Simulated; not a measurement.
# H3MgNb2O9, PBE: a self-consistent calculation at fixed positions

Program: an electronic-structure code (development build), plane waves with its own PAW datasets. The cell is a slab in vacuum. It was generated, and needn't be a real material.

## Input

Lengths are in Å, energies in eV and positions fractional. Keys for the starting density, mixing and convergence are left out.

```yaml
crystal:
  lattice:
    - [6.020013, 0.0, 0.0]
    - [-0.084609, -4.884283, 0.0]
    - [0.0, 0.0, 21.98026393]
  atoms:
    - { symbol: H, position: [0.680823, 0.548449, 0.45149035] }
    - { symbol: H, position: [0.336598, 0.039515, 0.51165458] }
    - { symbol: H, position: [0.016547, 0.545777, 0.57739829] }
    - { symbol: Mg, position: [0.515325, 0.546373, 0.57976559] }
    - { symbol: Nb, position: [0.179854, 0.551757, 0.44767787] }
    - { symbol: Nb, position: [0.827361, 0.054819, 0.51401239] }
    - { symbol: O, position: [0.001035, 0.800069, 0.48170492] }
    - { symbol: O, position: [0.004481, 0.060654, 0.57677361] }
    - { symbol: O, position: [0.006098, 0.287654, 0.47949346] }
    - { symbol: O, position: [0.323357, 0.307478, 0.42023441] }
    - { symbol: O, position: [0.331377, 0.550187, 0.51149807] }
    - { symbol: O, position: [0.333157, 0.776678, 0.42032452] }
    - { symbol: O, position: [0.679362, 0.048346, 0.45094358] }
    - { symbol: O, position: [0.68748, 0.295151, 0.54393631] }
    - { symbol: O, position: [0.672791, 0.802504, 0.54197011] }
kpoints:
  mp_grid: { grid: [3, 4, 1], shift: [0.5, 0.5, 0.0] }
magnetization:
  spin_polarized: false
scf:
  occupations: { method: fermi_dirac }
hamiltonian:
  pseudopotentials: { kind: paw }
  xc: pbe
basis:
  ecutwfc: 420
efield:
  axis: 3
  dipole_correction: true
```

## Result

- Free energy: -16148.6631 eV per cell, -1076.5775 eV per atom (its zero depends on the PAW datasets)
- Energy extrapolated to zero smearing: -16148.4556 eV per cell
- Valence electrons: 93
- k-points at the start of the run: 6
- Spin: not polarised

Electrons near each atom are the smooth valence density's integral over a sphere (radii in Å: H 0.66, Mg 1.40, Nb 1.40, O 0.95). The spheres may overlap, only waves up to 11 Å⁻¹ are summed, and the values aren't ionic charges.

| Atom | Electrons |
|---|---|
| H 1 | 0.33 |
| H 2 | 0.33 |
| H 3 | 0.39 |
| Mg 4 | 10.33 |
| Nb 5 | 15.76 |
| Nb 6 | 16.33 |
| O 7 | 5.92 |
| O 8 | 5.62 |
| O 9 | 5.98 |
| O 10 | 5.83 |
| O 11 | 5.89 |
| O 12 | 5.94 |
| O 13 | 5.73 |
| O 14 | 6.06 |
| O 15 | 5.98 |

Long-wave Fourier components of the smooth valence density, as its integral over the cell times exp(-iG·r), in electrons:

| h k l | d, Å | Re | Im |
|---|---|---|---|
| 0 0 1 | 21.980 | -87.1 | -0.72 |
| 0 0 2 | 10.990 | 71.1 | 1.31 |
| 0 0 3 | 7.327 | -48.7 | -1.70 |
| 1 0 0 | 6.019 | 2.58 | 0.70 |
| 1 0 1 | 5.805 | -12.9 | -3.04 |
| 1 0 -1 | 5.805 | 6.13 | -0.31 |
| 0 0 4 | 5.495 | 25.1 | 1.86 |
| 1 0 2 | 5.279 | 22.6 | 7.18 |
| 1 0 -2 | 5.279 | -11.4 | 1.25 |
| 0 1 0 | 4.884 | -3.80 | 0.49 |
| 0 1 1 | 4.768 | 3.57 | 0.41 |
| 0 1 -1 | 4.768 | 2.48 | -1.11 |
| 1 0 3 | 4.651 | -29.5 | -12.2 |
| 1 0 -3 | 4.651 | 12.5 | -2.48 |

This state isn't known to be the ground state.
